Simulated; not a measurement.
# SeY2Cl6, a composed functional: a self-consistent calculation at fixed positions

Program: an electronic-structure code (development build), plane waves with its own PAW datasets. The cell is a known structure type with other elements put in, then strained and with its atoms displaced. It was generated, and needn't be a real material.

## Input

Lengths are in Å, energies in eV and positions fractional. Keys for the starting density, mixing and convergence are left out.

```yaml
crystal:
  lattice:
    - [-0.049464, 4.637675, 4.690821]
    - [4.825283, -0.062094, 4.703452]
    - [4.815216, 4.640239, -0.052028]
  atoms:
    - { symbol: Se, position: [0.983398, 0.976366, 0.01864] }
    - { symbol: "Y", position: [0.214661, 0.303853, 0.249532] }
    - { symbol: "Y", position: [0.777473, 0.759482, 0.724196] }
    - { symbol: Cl, position: [0.782622, 0.250619, 0.217705] }
    - { symbol: Cl, position: [0.22033, 0.783863, 0.257908] }
    - { symbol: Cl, position: [0.233979, 0.795446, 0.763054] }
    - { symbol: Cl, position: [0.765598, 0.22595, 0.777672] }
    - { symbol: Cl, position: [0.235027, 0.241833, 0.770794] }
    - { symbol: Cl, position: [0.766392, 0.76885, 0.216918] }
kpoints:
  mp_grid: { grid: [4, 3, 4], shift: [0.0, 0.0, 0.0] }
magnetization:
  spin_polarized: false
scf:
  occupations: { method: methfessel_paxton, width: 0.0203 }
  lower_state_search: "off"
hamiltonian:
  pseudopotentials: { kind: paw }
  xc: { exchange: { b88: 0.66, rpbe: 0.34 }, correlation: vwn5 }
basis:
  ecutwfc: 420
```

## Result

- Free energy: -19934.0000 eV per cell, -2214.8889 eV per atom (its zero depends on the PAW datasets)
- Energy extrapolated to zero smearing: -19934.0000 eV per cell
- Valence electrons: 80
- k-points at the start of the run: 26
- Spin: not polarised

Electrons near each atom are the smooth valence density's integral over a sphere (radii in Å: Se 1.40, Y 1.40, Cl 1.28). The spheres may overlap, only waves up to 11 Å⁻¹ are summed, and the values aren't ionic charges.

| Atom | Electrons |
|---|---|
| Se 1 | 16.05 |
| Y 2 | 8.77 |
| Y 3 | 8.76 |
| Cl 4 | 6.34 |
| Cl 5 | 6.36 |
| Cl 6 | 6.42 |
| Cl 7 | 6.40 |
| Cl 8 | 6.30 |
| Cl 9 | 6.51 |

Long-wave Fourier components of the smooth valence density, as its integral over the cell times exp(-iG·r), in electrons:

| h k l | d, Å | Re | Im |
|---|---|---|---|
| 0 1 0 | 5.512 | 16.0 | 2.09 |
| 0 0 1 | 5.496 | 16.6 | -1.60 |
| 1 0 0 | 5.490 | 21.5 | 1.43 |
| 1 1 1 | 5.415 | 15.8 | 1.49 |
| 0 1 1 | 4.845 | 9.42 | 1.54 |
| 1 1 0 | 4.723 | 8.52 | 4.39 |
| 1 0 1 | 4.669 | 9.16 | -0.67 |
| 1 0 -1 | 3.396 | 15.1 | 4.41 |
| 1 -1 0 | 3.383 | 14.9 | 0.85 |
| 1 2 1 | 3.368 | 14.5 | 1.33 |
| 0 1 -1 | 3.344 | 14.6 | -1.99 |
| 1 1 2 | 3.341 | 15.3 | 2.68 |
| 2 1 1 | 3.298 | 14.5 | 0.90 |
| 1 -1 -1 | 2.918 | 6.52 | 0.25 |

This state isn't known to be the ground state.
